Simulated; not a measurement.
# P9B9, PBE: a self-consistent calculation at fixed positions

Program: an electronic-structure code (development build), plane waves with its own PAW datasets. The cell is a slab in vacuum. It was generated, and needn't be a real material.

## Input

Lengths are in Å, energies in eV and positions fractional. Keys for the starting density, mixing and convergence are left out.

```yaml
crystal:
  lattice:
    - [3.330454, 0.0, 0.0]
    - [1.687905, -2.849624, 0.0]
    - [0.0, 0.0, 39.68353492]
  atoms:
    - { symbol: P, position: [0.371606, 0.513686, 0.23682387] }
    - { symbol: P, position: [0.803872, 0.831238, 0.29959848] }
    - { symbol: P, position: [0.145956, 0.085169, 0.36525155] }
    - { symbol: P, position: [0.516337, 0.48401, 0.44494881] }
    - { symbol: P, position: [0.835829, 0.781407, 0.50671995] }
    - { symbol: P, position: [0.136566, 0.082735, 0.5771435] }
    - { symbol: P, position: [0.387799, 0.478791, 0.64117605] }
    - { symbol: P, position: [0.753642, 0.838497, 0.70329105] }
    - { symbol: P, position: [0.104237, 0.094834, 0.77654965] }
    - { symbol: B, position: [0.183536, 0.050678, 0.22345035] }
    - { symbol: B, position: [0.526299, 0.538021, 0.28258901] }
    - { symbol: B, position: [0.81106, 0.7662, 0.35575739] }
    - { symbol: B, position: [0.164316, 0.103611, 0.41942226] }
    - { symbol: B, position: [0.426637, 0.455331, 0.48554259] }
    - { symbol: B, position: [0.81563, 0.804263, 0.55439413] }
    - { symbol: B, position: [0.16314, 0.137473, 0.62460661] }
    - { symbol: B, position: [0.462799, 0.463198, 0.69360454] }
    - { symbol: B, position: [0.855575, 0.843149, 0.75947294] }
kpoints:
  mp_grid: { grid: [6, 6, 1], shift: [0.5, 0.0, 0.0] }
magnetization:
  spin_polarized: false
scf:
  occupations: { method: fermi_dirac }
hamiltonian:
  pseudopotentials: { kind: paw }
  xc: pbe
basis:
  ecutwfc: 420
efield:
  axis: 3
  dipole_correction: true
  amplitude: -0.155
```

## Result

- Free energy: -8199.3624 eV per cell, -455.5201 eV per atom (its zero depends on the PAW datasets)
- Energy extrapolated to zero smearing: -8199.2946 eV per cell
- Valence electrons: 72
- k-points at the start of the run: 18
- Spin: not polarised

Electrons near each atom are the smooth valence density's integral over a sphere (radii in Å: P 1.39, B 1.15). The spheres may overlap, only waves up to 11 Å⁻¹ are summed, and the values aren't ionic charges.

| Atom | Electrons |
|---|---|
| P 1 | 5.34 |
| P 2 | 4.94 |
| P 3 | 5.05 |
| P 4 | 5.18 |
| P 5 | 4.99 |
| P 6 | 4.93 |
| P 7 | 5.04 |
| P 8 | 5.03 |
| P 9 | 4.91 |
| B 10 | 3.06 |
| B 11 | 3.22 |
| B 12 | 3.11 |
| B 13 | 2.70 |
| B 14 | 3.42 |
| B 15 | 3.01 |
| B 16 | 3.28 |
| B 17 | 3.20 |
| B 18 | 3.11 |

Long-wave Fourier components of the smooth valence density, as its integral over the cell times exp(-iG·r), in electrons:

| h k l | d, Å | Re | Im |
|---|---|---|---|
| 0 0 1 | 39.684 | -35.5 | -0.09 |
| 0 0 2 | 19.842 | -12.2 | -0.57 |
| 0 0 3 | 13.228 | 6.91 | 1.28 |
| 0 0 4 | 9.921 | 10.1 | -0.09 |
| 0 0 5 | 7.937 | -0.33 | -1.98 |
| 0 0 6 | 6.614 | -5.17 | 1.54 |
| 0 0 7 | 5.669 | -4.73 | 0.18 |
| 0 0 8 | 4.960 | 3.16 | 0.93 |
| 0 0 9 | 4.409 | 4.95 | -3.27 |
| 0 0 10 | 3.968 | -0.40 | 2.35 |
| 0 0 11 | 3.608 | -2.79 | 0.83 |
| 0 0 12 | 3.307 | -4.85 | -2.18 |
| 0 0 13 | 3.053 | 3.17 | 0.62 |
| 1 1 0 | 2.885 | 1.91 | 0.62 |

This state isn't known to be the ground state.
